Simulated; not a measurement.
# Mo2As4, r2SCAN: a self-consistent calculation at fixed positions

Program: an electronic-structure code (development build), plane waves with its own PAW datasets. The cell is a crystal's, with a point defect. It was generated, and needn't be a real material.

## Input

Lengths are in Å, energies in eV and positions fractional. Keys for the starting density, mixing and convergence are left out.

```yaml
crystal:
  lattice:
    - [-0.06076, 3.267815, 0.005418]
    - [4.484977, -1.717379, -0.012267]
    - [-0.753704, 1.636682, -6.613638]
  atoms:
    - { symbol: Mo, position: [0.895265, 0.340302, 0.711849] }
    - { symbol: As, position: [0.24659, 0.559987, 0.258906] }
    - { symbol: As, position: [0.114723, 0.237712, 0.005612] }
    - { symbol: Mo, position: [0.952022, 0.726474, 0.033365] }
    - { symbol: As, position: [0.62405, 0.858768, 0.62331] }
    - { symbol: As, position: [0.374244, 0.235153, 0.415726] }
kpoints:
  mp_grid: { grid: [6, 4, 3], shift: [0.0, 0.0, 0.5] }
magnetization:
  spin_polarized: false
scf:
  occupations: { method: fermi_dirac, width: 0.1416 }
  lower_state_search: "off"
hamiltonian:
  pseudopotentials: { kind: paw }
  xc: r2scan
basis:
  ecutwfc: 500
```

## Result

- Free energy: -29387.5261 eV per cell, -4897.9210 eV per atom (its zero depends on the PAW datasets)
- Energy extrapolated to zero smearing: -29387.3878 eV per cell
- Valence electrons: 88
- k-points at the start of the run: 38
- Spin: not polarised

Electrons near each atom are the smooth valence density's integral over a sphere (radii in Å: Mo 1.40, As 1.40). The spheres may overlap, only waves up to 11 Å⁻¹ are summed, and the values aren't ionic charges.

| Atom | Electrons |
|---|---|
| Mo 1 | 13.21 |
| As 2 | 15.01 |
| As 3 | 14.89 |
| Mo 4 | 13.07 |
| As 5 | 14.45 |
| As 6 | 14.51 |

Long-wave Fourier components of the smooth valence density, as the integral over the cell of the density times exp(-iG·r), in electrons:

| h k l | d, Å | Re | Im |
|---|---|---|---|
| 0 0 1 | 6.618 | 0.44 | -2.07 |
| 0 1 0 | 4.427 | -8.68 | -8.88 |
| 0 1 -1 | 3.875 | -6.56 | -7.52 |
| 0 1 1 | 3.511 | -3.24 | 12.8 |
| 0 0 2 | 3.309 | 5.66 | -8.40 |
| 1 -1 1 | 3.044 | -1.59 | -8.60 |
| 1 -1 0 | 2.998 | 4.60 | 13.6 |
| 1 0 0 | 2.977 | 7.05 | -9.68 |
| 1 0 1 | 2.926 | 1.56 | -1.25 |
| 0 1 -2 | 2.797 | -2.25 | -1.57 |
| 1 -1 2 | 2.580 | 32.2 | -7.29 |
| 1 0 -1 | 2.544 | 41.5 | -5.45 |
| 0 1 2 | 2.525 | 25.2 | -9.80 |
| 1 -1 -1 | 2.498 | 7.93 | 3.67 |

This state isn't known to be the ground state.
